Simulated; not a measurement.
# O2NaCu, HSE06: a self-consistent calculation at fixed positions

Program: an electronic-structure code (development build), plane waves with its own PAW datasets. The cell is strained, with displaced atoms. It was generated, and needn't be a real material.

## Input

Lengths are in Å, energies in eV and positions fractional. Keys for the starting density, mixing and convergence are left out.

```yaml
crystal:
  lattice:
    - [2.712011, -0.002828, 0.000645]
    - [1.350252, 5.164382, -0.02869]
    - [1.355325, -0.052037, 3.153538]
  atoms:
    - { symbol: O, position: [0.413865, 0.237268, 0.882423] }
    - { symbol: O, position: [0.617548, 0.722341, 0.038458] }
    - { symbol: Na, position: [0.009808, 0.503421, 0.479433] }
    - { symbol: Cu, position: [0.020219, 0.988038, 0.030086], spin: 1.0 }
kpoints:
  mp_grid: { grid: [5, 2, 3], shift: [0, 0, 0] }
magnetization:
  spin_polarized: true
scf:
  occupations: { method: methfessel_paxton, width: 0.0959 }
hamiltonian:
  pseudopotentials: { kind: paw }
  xc: hse06
basis:
  ecutwfc: 420
```

## Result

The hybrid ran on the mesh above. Its free energy and density were then corrected to a 7×4×6 mesh, by adding the change that a PBE run showed between the two meshes.

- Free energy: -9242.9180 eV per cell, -2310.7295 eV per atom (its zero depends on the PAW datasets)
- Valence electrons: 40
- k-points at the start of the run: 16
- Spin: collinear, with every site's spin moment under 0.01 μB

Electrons near each atom are the smooth valence density's integral over a sphere (radii in Å: O 0.95, Na 1.40, Cu 1.40). The spheres may overlap, only waves up to 11 Å⁻¹ are summed, and the values aren't ionic charges.

| Atom | Electrons |
|---|---|
| O 1 | 5.62 |
| O 2 | 5.64 |
| Na 3 | 8.73 |
| Cu 4 | 19.19 |

Long-wave Fourier components of the smooth valence density, as its integral over the cell times exp(-iG·r), in electrons:

| h k l | d, Å | Re | Im |
|---|---|---|---|
| 0 1 0 | 5.165 | 8.50 | 1.39 |
| 0 0 1 | 3.153 | 15.5 | -1.63 |
| 0 1 -1 | 2.717 | 15.3 | 3.11 |
| 0 1 1 | 2.666 | 23.0 | 0.47 |
| 0 2 0 | 2.582 | 11.7 | -0.28 |
| 1 0 1 | 2.428 | 3.04 | -4.91 |
| 1 1 0 | 2.426 | 2.64 | -0.29 |
| 1 0 0 | 2.418 | 12.8 | -1.42 |
| 1 1 1 | 2.416 | 12.2 | -4.64 |
| 1 -1 1 | 2.029 | 21.7 | -3.78 |
| 1 2 0 | 2.025 | 22.1 | 0.53 |
| 0 2 -1 | 2.019 | 0.47 | 4.74 |
| 1 -1 0 | 2.012 | 9.59 | -2.91 |
| 1 2 1 | 2.008 | 8.72 | -0.81 |

This state isn't known to be the ground state.
